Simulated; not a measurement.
# RbHgF3, r2SCAN: a self-consistent calculation at fixed positions

Program: an electronic-structure code (development build), plane waves with its own PAW datasets. The cell matches entry 1527534 of the Crystallography Open Database, at 0.987 times its volume per atom.

## Input

Lengths are in Å, energies in eV and positions fractional. Keys for the starting density, mixing and convergence are left out.

```yaml
crystal:
  lattice:
    - [4.449801, 0.0, 0.0]
    - [0.0, 4.449801, 0.0]
    - [0.0, 0.0, 4.449801]
  atoms:
    - { symbol: Rb, position: [0.0, 0.0, 0.0] }
    - { symbol: Hg, position: [0.5, 0.5, 0.5] }
    - { symbol: F, position: [0.0, 0.5, 0.5] }
    - { symbol: F, position: [0.5, 0.0, 0.5] }
    - { symbol: F, position: [0.5, 0.5, 0.0] }
kpoints:
  mp_grid: { grid: [4, 4, 4], shift: [0.0, 0.0, 0.0] }
magnetization:
  spin_polarized: false
scf:
  occupations: { method: cold, width: 0.0358 }
  lower_state_search: "off"
hamiltonian:
  pseudopotentials: { kind: paw }
  xc: r2scan
basis:
  ecutwfc: 500
```

## Result

- Free energy: -19537.1354 eV per cell, -3907.4271 eV per atom (its zero depends on the PAW datasets)
- Energy extrapolated to zero smearing: -19537.1354 eV per cell
- Valence electrons: 50
- k-points at the start of the run: 10
- Spin: not polarised

Electrons near each atom are the smooth valence density's integral over a sphere (radii in Å: Rb 1.40, Hg 1.40, F 0.96). The spheres may overlap, only waves up to 11 Å⁻¹ are summed, and the values aren't ionic charges.

| Atom | Electrons |
|---|---|
| Rb 1 | 7.45 |
| Hg 2 | 18.52 |
| F 3 | 6.71 |
| F 4 | 6.71 |
| F 5 | 6.71 |

Long-wave Fourier components of the smooth valence density, as its integral over the cell times exp(-iG·r), in electrons:

| h k l | d, Å | Re | Im |
|---|---|---|---|
| 0 0 1 | 4.450 | -16.1 | 0.00 |
| 0 1 0 | 4.450 | -16.1 | 0.00 |
| 1 0 0 | 4.450 | -16.1 | 0.00 |
| 0 1 1 | 3.147 | 11.7 | 0.00 |
| 0 1 -1 | 3.147 | 11.7 | 0.00 |
| 1 0 1 | 3.147 | 11.7 | 0.00 |
| 1 0 -1 | 3.147 | 11.7 | 0.00 |
| 1 1 0 | 3.147 | 11.7 | 0.00 |
| 1 -1 0 | 3.147 | 11.7 | 0.00 |
| 1 1 1 | 2.569 | 7.47 | 0.00 |
| 1 1 -1 | 2.569 | 7.47 | 0.00 |
| 1 -1 1 | 2.569 | 7.47 | 0.00 |
| 1 -1 -1 | 2.569 | 7.47 | 0.00 |
| 0 0 2 | 2.225 | 25.1 | 0.00 |

This state isn't known to be the ground state.
